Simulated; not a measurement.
# NiO2H2TaAl3, RPBE +U: a self-consistent calculation at fixed positions

Program: an electronic-structure code (development build), plane waves with its own PAW datasets. The cell is a stack of two films. It was generated, and needn't be a real material.

## Input

Lengths are in Å, energies in eV and positions fractional. Keys for the starting density, mixing and convergence are left out.

```yaml
crystal:
  lattice:
    - [4.036563, 0.034112, -0.04043]
    - [-0.028139, -3.577638, -0.061817]
    - [-0.07324, 0.135754, 7.754239]
  atoms:
    - { symbol: Ni, position: [0.778978, 0.457742, 0.2785] }
    - { symbol: O, position: [0.016794, 0.456749, 0.066812] }
    - { symbol: O, position: [0.589598, 0.953399, 0.177915] }
    - { symbol: H, position: [0.259158, 0.451357, 0.060176] }
    - { symbol: H, position: [0.358505, 0.959618, 0.164487] }
    - { symbol: Ta, position: [0.286618, 0.190547, 0.514557] }
    - { symbol: Al, position: [0.778605, 0.65202, 0.520948] }
    - { symbol: Al, position: [0.27442, 0.695462, 0.788313] }
    - { symbol: Al, position: [0.780448, 0.171617, 0.800073] }
kpoints:
  mp_grid: { grid: [5, 5, 3], shift: [0.0, 0.5, 0.0] }
magnetization:
  spin_polarized: true
scf:
  occupations: { method: cold, width: 0.0571 }
hamiltonian:
  pseudopotentials: { kind: paw }
  xc: rpbe
  hubbard:
    projectors: all-electron-ortho-atomic
    sites: [{ species: Ni, l: d, u_eff: 5.69 }]
basis:
  ecutwfc: 420
```

## Result

- Free energy: -18575.0425 eV per cell, -2063.8936 eV per atom (its zero depends on the PAW datasets)
- Energy extrapolated to zero smearing: -18575.0425 eV per cell
- Valence electrons: 54
- k-points at the start of the run: 38
- Spin: collinear
- Total spin moment of the cell: about 0.6 μB

Electrons near each atom are the smooth valence density's integral over a sphere (radii in Å: Ni 1.38, O 0.95, H 0.66, Ta 1.40, Al 1.40). The spheres may overlap, only waves up to 11 Å⁻¹ are summed, and the values aren't ionic charges. The spin moments are the program's own, from other spheres that don't overlap.

| Atom | Electrons | Spin moment, μB |
|---|---|---|
| Ni 1 | 17.95 | 0.85 |
| O 2 | 5.78 | 0.00 |
| O 3 | 5.83 | 0.00 |
| H 4 | 1.04 | 0.00 |
| H 5 | 1.15 | 0.00 |
| Ta 6 | 11.13 | -0.13 |
| Al 7 | 2.91 | 0.00 |
| Al 8 | 2.17 | -0.01 |
| Al 9 | 2.07 | 0.00 |

Eigenvalues of the Hubbard occupation matrices (spin up; spin down):

- Ni 1 3d: 0.90 0.95 0.97 0.98 0.99; 0.09 0.88 0.95 0.97 0.98

Long-wave Fourier components of the smooth valence density, as its integral over the cell times exp(-iG·r), in electrons:

| h k l | d, Å | Re | Im |
|---|---|---|---|
| 0 0 1 | 7.750 | -6.62 | -19.6 |
| 1 0 0 | 4.036 | 1.36 | 8.81 |
| 0 0 2 | 3.875 | -6.11 | -4.43 |
| 1 0 -1 | 3.609 | -12.8 | 4.70 |
| 0 1 0 | 3.576 | -11.8 | -10.2 |
| 1 0 1 | 3.550 | 19.8 | 3.33 |
| 0 1 -1 | 3.291 | 0.46 | -5.18 |
| 0 1 1 | 3.204 | -4.18 | 17.2 |
| 1 0 -2 | 2.823 | 6.78 | -20.5 |
| 1 0 2 | 2.768 | -3.18 | -18.0 |
| 1 -1 0 | 2.699 | -7.95 | -9.82 |
| 0 1 -2 | 2.675 | 7.39 | 1.68 |
| 1 1 0 | 2.654 | -12.6 | -13.1 |
| 0 0 3 | 2.583 | -2.07 | 8.27 |

This state isn't known to be the ground state.
